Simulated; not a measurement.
# Li2Co2F4, r2SCAN +U: a self-consistent calculation at fixed positions

Program: an electronic-structure code (development build), plane waves with its own PAW datasets. The cell is a known structure type with other elements put in, at an estimated volume. It was generated, and needn't be a real material.

## Input

Lengths are in Å, energies in eV and positions fractional. Keys for the starting density, mixing and convergence are left out.

```yaml
crystal:
  lattice:
    - [1.48200557, 0.85563558, 4.93181022]
    - [-1.48200557, 2.56690774, 0.0]
    - [1.48200557, 4.2781799, -4.93181022]
  atoms:
    - { symbol: Li, position: [0.0, 0.0, 0.0] }
    - { symbol: Li, position: [0.5, 0.0, 0.5] }
    - { symbol: Co, position: [0.0, 0.5, 0.5] }
    - { symbol: Co, position: [0.5, 0.5, 0.0] }
    - { symbol: F, position: [0.4794, 0.2397, 0.7603] }
    - { symbol: F, position: [0.9794, 0.2397, 0.2603] }
    - { symbol: F, position: [0.0206, 0.7603, 0.7397] }
    - { symbol: F, position: [0.5206, 0.7603, 0.2397] }
kpoints:
  mp_grid: { grid: [4, 7, 4], shift: [0.5, 0.0, 0.0] }
magnetization:
  spin_polarized: true
scf:
  occupations: { method: fermi_dirac }
hamiltonian:
  pseudopotentials: { kind: paw }
  xc: r2scan
  hubbard:
    projectors: all-electron-ortho-atomic
    sites: [{ species: Co, l: d, u_eff: 6.34 }]
basis:
  ecutwfc: 500
```

## Result

- Free energy: -13913.3708 eV per cell, -1739.1713 eV per atom (its zero depends on the PAW datasets)
- Energy extrapolated to zero smearing: -13913.3708 eV per cell
- Valence electrons: 68
- k-points at the start of the run: 56
- Spin: collinear
- Total spin moment of the cell: about 4.0 μB

Electrons near each atom are the smooth valence density's integral over a sphere (radii in Å: Li 1.40, Co 1.39, F 0.96). The spheres may overlap, only waves up to 11 Å⁻¹ are summed, and the values aren't ionic charges. The spin moments are the program's own, from other spheres that don't overlap.

| Atom | Electrons | Spin moment, μB |
|---|---|---|
| Li 1 | 2.76 | 0.01 |
| Li 2 | 2.76 | 0.01 |
| Co 3 | 17.02 | 1.79 |
| Co 4 | 17.02 | 1.79 |
| F 5 | 6.81 | 0.03 |
| F 6 | 6.81 | 0.03 |
| F 7 | 6.81 | 0.03 |
| F 8 | 6.81 | 0.03 |

Long-wave Fourier components of the smooth valence density, as its integral over the cell times exp(-iG·r), in electrons:

| h k l | d, Å | Re | Im |
|---|---|---|---|
| 1 0 -1 | 4.932 | -30.5 | 0.00 |
| 1 0 1 | 2.529 | -18.7 | 0.00 |
| 0 1 0 | 2.529 | -18.7 | 0.00 |
| 0 1 2 | 2.529 | -18.7 | 0.00 |
| 2 0 -2 | 2.466 | 8.08 | 0.00 |
| 0 0 2 | 2.425 | 6.98 | 0.00 |
| 1 1 1 | 2.425 | 6.98 | 0.00 |
| 1 -1 -1 | 2.425 | 6.98 | 0.00 |
| 2 0 0 | 2.109 | 40.0 | 0.00 |
| 1 1 -1 | 2.109 | 40.0 | 0.00 |
| 1 -1 -3 | 2.109 | 40.0 | 0.00 |
| 1 0 -3 | 1.939 | -11.4 | 0.00 |
| 2 1 0 | 1.939 | -11.4 | 0.00 |
| 2 -1 -2 | 1.939 | -11.4 | 0.00 |

This state isn't known to be the ground state.
